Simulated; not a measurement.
# F24Fe4Nb4, a composed functional: a self-consistent calculation at fixed positions

Program: an electronic-structure code (development build), plane waves with its own PAW datasets. The cell is a slab in vacuum. It was generated, and needn't be a real material.

## Input

Lengths are in Å, energies in eV and positions fractional. Keys for the starting density, mixing and convergence are left out.

```yaml
crystal:
  lattice:
    - [5.786775, 0.0, 0.0]
    - [-2.487275, 4.924804, 0.0]
    - [0.0, 0.0, 34.23056527]
  atoms:
    - { symbol: F, position: [0.125878, 0.535575, 0.30361699] }
    - { symbol: F, position: [0.823999, 0.909192, 0.43167558] }
    - { symbol: F, position: [0.531829, 0.274073, 0.56185668] }
    - { symbol: F, position: [0.23459, 0.645785, 0.69106587] }
    - { symbol: F, position: [0.071283, 0.9894, 0.3262131] }
    - { symbol: F, position: [0.771134, 0.349627, 0.45610481] }
    - { symbol: F, position: [0.492756, 0.727554, 0.5847509] }
    - { symbol: F, position: [0.17911, 0.092395, 0.714572] }
    - { symbol: F, position: [0.248919, 0.177529, 0.24831609] }
    - { symbol: F, position: [0.957961, 0.562063, 0.37663705] }
    - { symbol: F, position: [0.656622, 0.935794, 0.50643985] }
    - { symbol: F, position: [0.371384, 0.297667, 0.63670985] }
    - { symbol: F, position: [0.686738, 0.696097, 0.26009225] }
    - { symbol: F, position: [0.411126, 0.067493, 0.38825806] }
    - { symbol: F, position: [0.105806, 0.45032, 0.51796933] }
    - { symbol: F, position: [0.819772, 0.809605, 0.64569059] }
    - { symbol: F, position: [0.454881, 0.598249, 0.36484781] }
    - { symbol: F, position: [0.162149, 0.003198, 0.49343551] }
    - { symbol: F, position: [0.863728, 0.363534, 0.62210514] }
    - { symbol: F, position: [0.576837, 0.743791, 0.75168391] }
    - { symbol: F, position: [0.567727, 0.041928, 0.31451626] }
    - { symbol: F, position: [0.268491, 0.412167, 0.44575817] }
    - { symbol: F, position: [0.97307, 0.770956, 0.5724221] }
    - { symbol: F, position: [0.676589, 0.149454, 0.70015644] }
    - { symbol: Fe, position: [0.900448, 0.109893, 0.28154997] }
    - { symbol: Fe, position: [0.619925, 0.495829, 0.41022571] }
    - { symbol: Fe, position: [0.305326, 0.852911, 0.53984719] }
    - { symbol: Fe, position: [0.025557, 0.232896, 0.66806007] }
    - { symbol: Nb, position: [0.247023, 0.798742, 0.34500005] }
    - { symbol: Nb, position: [0.972205, 0.166698, 0.47500681] }
    - { symbol: Nb, position: [0.666829, 0.540208, 0.60307064] }
    - { symbol: Nb, position: [0.375141, 0.918949, 0.73241755] }
kpoints:
  mp_grid: { grid: [4, 4, 1], shift: [0.5, 0.5, 0.0] }
magnetization:
  spin_polarized: false
scf:
  occupations: { method: fermi_dirac }
  lower_state_search: "off"
hamiltonian:
  pseudopotentials: { kind: paw }
  xc: { exchange: slater, correlation: vwn5 }
efield:
  axis: 3
  dipole_correction: true
  amplitude: 0.17
basis:
  ecutwfc: 420
```

## Result

- Free energy: -54501.7466 eV per cell, -1703.1796 eV per atom (its zero depends on the PAW datasets)
- Energy extrapolated to zero smearing: -54500.9822 eV per cell
- Valence electrons: 284
- k-points at the start of the run: 8
- Spin: not polarised

Electrons near each atom are the smooth valence density's integral over a sphere (radii in Å: F 0.96, Fe 1.40, Nb 1.40). The spheres may overlap, only waves up to 11 Å⁻¹ are summed, and the values aren't ionic charges.

| Atom | Electrons |
|---|---|
| F 1 | 6.67 |
| F 2 | 6.68 |
| F 3 | 6.70 |
| F 4 | 6.67 |
| F 5 | 6.72 |
| F 6 | 6.70 |
| F 7 | 6.74 |
| F 8 | 6.72 |
| F 9 | 6.48 |
| F 10 | 6.70 |
| F 11 | 6.68 |
| F 12 | 6.68 |
| F 13 | 6.49 |
| F 14 | 6.67 |
| F 15 | 6.68 |
| F 16 | 6.68 |
| F 17 | 6.67 |
| F 18 | 6.76 |
| F 19 | 6.72 |
| F 20 | 6.67 |
| F 21 | 6.66 |
| F 22 | 6.70 |
| F 23 | 6.70 |
| F 24 | 6.68 |
| Fe 25 | 14.94 |
| Fe 26 | 15.21 |
| Fe 27 | 15.23 |
| Fe 28 | 15.21 |
| Nb 29 | 11.89 |
| Nb 30 | 12.13 |
| Nb 31 | 12.18 |
| Nb 32 | 11.79 |

Long-wave Fourier components of the smooth valence density, as its integral over the cell times exp(-iG·r), in electrons:

| h k l | d, Å | Re | Im |
|---|---|---|---|
| 0 0 1 | 34.231 | -175 | -0.77 |
| 0 0 2 | 17.115 | -8.78 | -0.64 |
| 0 0 3 | 11.410 | 56.5 | 1.99 |
| 0 0 4 | 8.558 | 8.62 | -0.35 |
| 0 0 5 | 6.846 | -32.6 | -1.66 |
| 0 0 6 | 5.705 | -7.62 | -0.90 |
| 1 0 0 | 5.165 | 3.06 | -6.64 |
| 1 0 1 | 5.107 | 2.39 | -10.6 |
| 1 0 -1 | 5.107 | -6.94 | 11.5 |
| 1 0 2 | 4.945 | -2.27 | 4.04 |
| 1 0 -2 | 4.945 | -4.40 | 10.7 |
| 0 1 0 | 4.925 | 17.6 | -0.19 |
| 0 0 7 | 4.890 | 23.1 | 6.27 |
| 0 1 1 | 4.875 | 1.14 | 0.04 |

This state isn't known to be the ground state.
